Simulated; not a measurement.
# S7FLu4Cu4, PBE: a self-consistent calculation at fixed positions

Program: an electronic-structure code (development build), plane waves with its own PAW datasets. The cell is a crystal's, with a point defect. It was generated, and needn't be a real material.

## Input

Lengths are in Å, energies in eV and positions fractional. Keys for the starting density, mixing and convergence are left out.

```yaml
crystal:
  lattice:
    - [13.382293, 0.235244, 0.130521]
    - [0.069951, 3.814598, 0.026289]
    - [0.06195, 0.041963, 6.387068]
  atoms:
    - { symbol: S, position: [0.473303, 0.260303, 0.777283] }
    - { symbol: S, position: [0.040294, 0.775548, 0.27448] }
    - { symbol: S, position: [0.958632, 0.218448, 0.729822] }
    - { symbol: F, position: [0.538227, 0.807617, 0.219867] }
    - { symbol: S, position: [0.288102, 0.251748, 0.257314] }
    - { symbol: S, position: [0.212385, 0.767608, 0.717972] }
    - { symbol: S, position: [0.795263, 0.246177, 0.300092] }
    - { symbol: S, position: [0.693762, 0.781555, 0.767404] }
    - { symbol: Lu, position: [0.133722, 0.200177, 0.527646] }
    - { symbol: Lu, position: [0.365341, 0.753245, 0.998582] }
    - { symbol: Lu, position: [0.639351, 0.298049, 0.011365] }
    - { symbol: Lu, position: [0.86742, 0.756664, 0.501321] }
    - { symbol: Cu, position: [0.453519, 0.24599, 0.391689], spin: 1.0 }
    - { symbol: Cu, position: [0.060634, 0.73151, 0.878015], spin: 1.0 }
    - { symbol: Cu, position: [0.945296, 0.269838, 0.136167], spin: 1.0 }
    - { symbol: Cu, position: [0.556571, 0.738071, 0.622106], spin: 1.0 }
kpoints:
  mp_grid: { grid: [2, 5, 3], shift: [0.0, 0.0, 0.5] }
magnetization:
  spin_polarized: true
scf:
  occupations: { method: fermi_dirac, width: 0.0838 }
hamiltonian:
  pseudopotentials: { kind: paw }
  xc: pbe
basis:
  ecutwfc: 420
```

## Result

- Free energy: -92570.3096 eV per cell, -5785.6444 eV per atom (its zero depends on the PAW datasets)
- Energy extrapolated to zero smearing: -92570.2862 eV per cell
- Valence electrons: 225
- k-points at the start of the run: 16
- Spin: collinear, with every site's spin moment under 0.01 μB

Electrons near each atom are the smooth valence density's integral over a sphere (radii in Å: S 1.32, F 0.96, Lu 1.40, Cu 1.40). The spheres may overlap, only waves up to 11 Å⁻¹ are summed, and the values aren't ionic charges.

| Atom | Electrons |
|---|---|
| S 1 | 5.49 |
| S 2 | 5.46 |
| S 3 | 5.47 |
| F 4 | 6.64 |
| S 5 | 5.40 |
| S 6 | 5.60 |
| S 7 | 5.56 |
| S 8 | 5.63 |
| Lu 9 | 23.10 |
| Lu 10 | 22.74 |
| Lu 11 | 22.82 |
| Lu 12 | 22.99 |
| Cu 13 | 18.32 |
| Cu 14 | 18.49 |
| Cu 15 | 18.53 |
| Cu 16 | 18.71 |

Long-wave Fourier components of the smooth valence density, as its integral over the cell times exp(-iG·r), in electrons:

| h k l | d, Å | Re | Im |
|---|---|---|---|
| 1 0 0 | 13.374 | -1.23 | 1.25 |
| 2 0 0 | 6.687 | 45.9 | -4.45 |
| 0 0 1 | 6.386 | -3.60 | 1.26 |
| 1 0 1 | 5.806 | -9.45 | 1.72 |
| 1 0 -1 | 5.720 | -19.8 | -3.03 |
| 2 0 1 | 4.663 | 29.5 | -4.53 |
| 2 0 -1 | 4.575 | -34.2 | 1.05 |
| 3 0 0 | 4.458 | -3.56 | 3.51 |
| 0 1 0 | 3.812 | 1.21 | 3.55 |
| 1 1 0 | 3.701 | 6.02 | -10.5 |
| 3 0 1 | 3.688 | 91.1 | -5.53 |
| 1 -1 0 | 3.632 | 2.73 | -5.41 |
| 3 0 -1 | 3.623 | 78.8 | -1.62 |
| 2 1 0 | 3.364 | -20.2 | 1.56 |

This state isn't known to be the ground state.
